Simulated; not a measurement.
# LiBO4SiCu2Al4, LDA +U: a self-consistent calculation at fixed positions

Program: an electronic-structure code (development build), plane waves with its own PAW datasets. The cell is a stack of two films. It was generated, and needn't be a real material.

## Input

Lengths are in Å, energies in eV and positions fractional. Keys for the starting density, mixing and convergence are left out.

```yaml
crystal:
  lattice:
    - [4.677077, 0.03647, 0.00949]
    - [2.277368, -4.141735, 0.009155]
    - [0.017568, -0.009311, 8.619631]
  atoms:
    - { symbol: Li, position: [0.144991, 0.71133, 0.062489], spin: 0.0 }
    - { symbol: B, position: [0.158407, 0.66017, 0.384393], spin: 0.0 }
    - { symbol: O, position: [0.971358, 0.385117, 0.007153], spin: 0.0 }
    - { symbol: O, position: [0.102002, 0.264351, 0.260209], spin: 0.0 }
    - { symbol: O, position: [0.516694, 0.705298, 0.206386], spin: 0.0 }
    - { symbol: O, position: [0.805941, 0.056241, 0.136025], spin: 0.0 }
    - { symbol: Si, position: [0.469205, 0.996746, 0.265831], spin: 0.0 }
    - { symbol: Cu, position: [0.787564, 0.864149, 0.758902], spin: 1.0 }
    - { symbol: Cu, position: [0.761381, 0.329544, 0.781081], spin: 1.0 }
    - { symbol: Al, position: [0.261275, 0.345983, 0.66984], spin: 0.0 }
    - { symbol: Al, position: [0.007644, 0.9688, 0.510704], spin: 0.0 }
    - { symbol: Al, position: [0.278425, 0.86838, 0.885946], spin: 0.0 }
    - { symbol: Al, position: [0.612834, 0.658546, 0.500396], spin: 0.0 }
kpoints:
  mp_grid: { grid: [5, 4, 2], shift: [0.0, 0.0, 0.0] }
magnetization:
  spin_polarized: true
scf:
  occupations: { method: fermi_dirac, width: 0.0738 }
hamiltonian:
  pseudopotentials: { kind: paw }
  xc: lda
  hubbard:
    projectors: all-electron-ortho-atomic
    sites: [{ species: Cu, l: d, u_eff: 3.74 }]
basis:
  ecutwfc: 420
```

## Result

- Free energy: -18329.9223 eV per cell, -1409.9940 eV per atom (its zero depends on the PAW datasets)
- Energy extrapolated to zero smearing: -18329.8744 eV per cell
- Valence electrons: 84
- k-points at the start of the run: 22
- Spin: collinear, with every site's spin moment under 0.01 μB

Electrons near each atom are the smooth valence density's integral over a sphere (radii in Å: Li 1.40, B 1.15, O 0.95, Si 1.40, Cu 1.40, Al 1.40). The spheres may overlap, only waves up to 11 Å⁻¹ are summed, and the values aren't ionic charges.

| Atom | Electrons |
|---|---|
| Li 1 | 3.75 |
| B 2 | 2.57 |
| O 3 | 5.30 |
| O 4 | 5.63 |
| O 5 | 5.89 |
| O 6 | 5.43 |
| Si 7 | 6.80 |
| Cu 8 | 18.95 |
| Cu 9 | 18.90 |
| Al 10 | 2.11 |
| Al 11 | 2.71 |
| Al 12 | 2.01 |
| Al 13 | 2.15 |

Long-wave Fourier components of the smooth valence density, as its integral over the cell times exp(-iG·r), in electrons:

| h k l | d, Å | Re | Im |
|---|---|---|---|
| 0 0 1 | 8.620 | 11.4 | 17.8 |
| 0 0 2 | 4.310 | -35.0 | 1.03 |
| 0 1 0 | 4.159 | 3.10 | -2.31 |
| 1 0 0 | 4.116 | 11.4 | 30.2 |
| 1 1 0 | 4.037 | 3.10 | -2.54 |
| 0 1 1 | 3.749 | 0.40 | -3.82 |
| 0 1 -1 | 3.743 | -3.66 | -4.87 |
| 1 0 1 | 3.718 | -25.0 | 11.6 |
| 1 0 -1 | 3.711 | 35.2 | 2.72 |
| 1 1 1 | 3.663 | -6.72 | 1.40 |
| 1 1 -1 | 3.650 | 11.2 | -7.37 |
| 0 1 2 | 2.996 | -2.35 | -3.19 |
| 0 1 -2 | 2.990 | -10.7 | 5.54 |
| 1 0 2 | 2.980 | 0.01 | -24.4 |

This state isn't known to be the ground state.
